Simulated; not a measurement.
# FCd2B2, r2SCAN: a self-consistent calculation at fixed positions

Program: an electronic-structure code (development build), plane waves with its own PAW datasets. The cell is a known structure type with other elements put in, then strained and with its atoms displaced. It was generated, and needn't be a real material.

## Input

Lengths are in Å, energies in eV and positions fractional. Keys for the starting density, mixing and convergence are left out.

```yaml
crystal:
  lattice:
    - [-0.040039, 0.030622, 3.650993]
    - [3.913289, -2.351978, 1.75908]
    - [3.972105, 2.381154, -1.848098]
  atoms:
    - { symbol: F, position: [0.008319, 0.034698, 0.974328] }
    - { symbol: Cd, position: [0.416594, 0.727588, 0.681344] }
    - { symbol: Cd, position: [0.526394, 0.294413, 0.307067] }
    - { symbol: B, position: [0.920444, 0.673384, 0.351611] }
    - { symbol: B, position: [0.282045, 0.257604, 0.733182] }
kpoints:
  mp_grid: { grid: [6, 5, 5], shift: [0.0, 0.5, 0.0] }
magnetization:
  spin_polarized: false
scf:
  occupations: { method: fermi_dirac }
  lower_state_search: "off"
hamiltonian:
  pseudopotentials: { kind: paw }
  xc: r2scan
basis:
  ecutwfc: 500
```

## Result

- Free energy: -17652.8367 eV per cell, -3530.5673 eV per atom (its zero depends on the PAW datasets)
- Energy extrapolated to zero smearing: -17652.8107 eV per cell
- Valence electrons: 53
- k-points at the start of the run: 76
- Spin: not polarised

Electrons near each atom are the smooth valence density's integral over a sphere (radii in Å: F 0.96, Cd 1.40, B 1.15). The spheres may overlap, only waves up to 11 Å⁻¹ are summed, and the values aren't ionic charges.

| Atom | Electrons |
|---|---|
| F 1 | 6.67 |
| Cd 2 | 18.90 |
| Cd 3 | 18.74 |
| B 4 | 2.56 |
| B 5 | 2.38 |

Long-wave Fourier components of the smooth valence density, as its integral over the cell times exp(-iG·r), in electrons:

| h k l | d, Å | Re | Im |
|---|---|---|---|
| 0 0 1 | 4.091 | -7.54 | 0.82 |
| 0 1 0 | 4.063 | -1.56 | -1.00 |
| 0 1 1 | 3.942 | -15.9 | 0.31 |
| 1 0 -1 | 3.341 | 4.16 | 0.10 |
| 1 1 0 | 3.284 | 17.7 | 1.33 |
| 1 0 0 | 2.922 | -18.1 | -5.39 |
| 1 1 -1 | 2.873 | -20.3 | -4.25 |
| 0 1 -1 | 2.382 | 25.3 | -4.60 |
| 1 -1 -1 | 2.362 | 26.1 | 4.30 |
| 1 0 -2 | 2.347 | 24.7 | 0.30 |
| 1 1 1 | 2.333 | 17.9 | 0.84 |
| 0 1 2 | 2.309 | 22.2 | 0.72 |
| 1 2 0 | 2.297 | 19.8 | -1.59 |
| 0 2 1 | 2.293 | 19.7 | -2.77 |

This state isn't known to be the ground state.
